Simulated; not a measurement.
# Nd4Au2Co4O2, PBEsol: a self-consistent calculation at fixed positions

Program: an electronic-structure code (development build), plane waves with its own PAW datasets. The cell is a known structure type with other elements put in, at an estimated volume. It was generated, and needn't be a real material.

## Input

Lengths are in Å, energies in eV and positions fractional. Keys for the starting density, mixing and convergence are left out.

```yaml
crystal:
  lattice:
    - [0.0, 4.043632, 0.0]
    - [7.215171, -2.021816, 0.0]
    - [-0.957712, 2.021816, -7.168013]
  atoms:
    - { symbol: Nd, position: [0.13227, 0.95199, 0.68745] }
    - { symbol: Nd, position: [0.86773, 0.04801, 0.31255] }
    - { symbol: Nd, position: [0.17372, 0.61602, 0.26858] }
    - { symbol: Nd, position: [0.82628, 0.38398, 0.73142] }
    - { symbol: Au, position: [0.41175, 0.6975, 0.874] }
    - { symbol: Au, position: [0.58825, 0.3025, 0.126] }
    - { symbol: Co, position: [0.1488, 0.2684, 0.9708] }
    - { symbol: Co, position: [0.8512, 0.7316, 0.0292] }
    - { symbol: Co, position: [0.5492, 0.6454, 0.547] }
    - { symbol: Co, position: [0.4508, 0.3546, 0.453] }
    - { symbol: O, position: [0.28, 0.929, 0.369] }
    - { symbol: O, position: [0.72, 0.071, 0.631] }
kpoints:
  mp_grid: { grid: [5, 3, 3], shift: [0.0, 0.5, 0.5] }
magnetization:
  spin_polarized: false
scf:
  occupations: { method: cold, width: 0.0473 }
  lower_state_search: "off"
hamiltonian:
  pseudopotentials: { kind: paw }
  xc: pbesol
basis:
  ecutwfc: 420
```

## Result

- Free energy: -76448.0522 eV per cell, -6370.6710 eV per atom (its zero depends on the PAW datasets)
- Energy extrapolated to zero smearing: -76448.0426 eV per cell
- Valence electrons: 174
- k-points at the start of the run: 23
- Spin: not polarised

Electrons near each atom are the smooth valence density's integral over a sphere (radii in Å: Nd 1.40, Au 1.40, Co 1.39, O 0.95). The spheres may overlap, only waves up to 11 Å⁻¹ are summed, and the values aren't ionic charges.

| Atom | Electrons |
|---|---|
| Nd 1 | 11.70 |
| Nd 2 | 11.70 |
| Nd 3 | 11.65 |
| Nd 4 | 11.65 |
| Au 5 | 18.18 |
| Au 6 | 18.18 |
| Co 7 | 16.90 |
| Co 8 | 16.90 |
| Co 9 | 16.91 |
| Co 10 | 16.91 |
| O 11 | 5.69 |
| O 12 | 5.69 |

Long-wave Fourier components of the smooth valence density, as its integral over the cell times exp(-iG·r), in electrons:

| h k l | d, Å | Re | Im |
|---|---|---|---|
| 0 0 1 | 7.168 | 5.49 | 0.00 |
| 0 1 0 | 7.152 | -19.2 | 0.00 |
| 0 1 -1 | 5.435 | 5.90 | 0.00 |
| 0 1 1 | 4.758 | -16.2 | 0.00 |
| 1 0 0 | 3.790 | -16.4 | 0.00 |
| 1 -1 1 | 3.790 | -16.4 | 0.00 |
| 1 -1 0 | 3.721 | 22.7 | 0.00 |
| 1 0 1 | 3.721 | 22.7 | 0.00 |
| 0 0 2 | 3.584 | 20.4 | 0.00 |
| 0 2 0 | 3.576 | -33.6 | 0.00 |
| 0 1 -2 | 3.389 | -9.91 | 0.00 |
| 0 2 -1 | 3.384 | -42.7 | 0.00 |
| 1 0 -1 | 3.072 | 19.6 | 0.00 |
| 1 -1 2 | 3.072 | 19.6 | 0.00 |

This state isn't known to be the ground state.
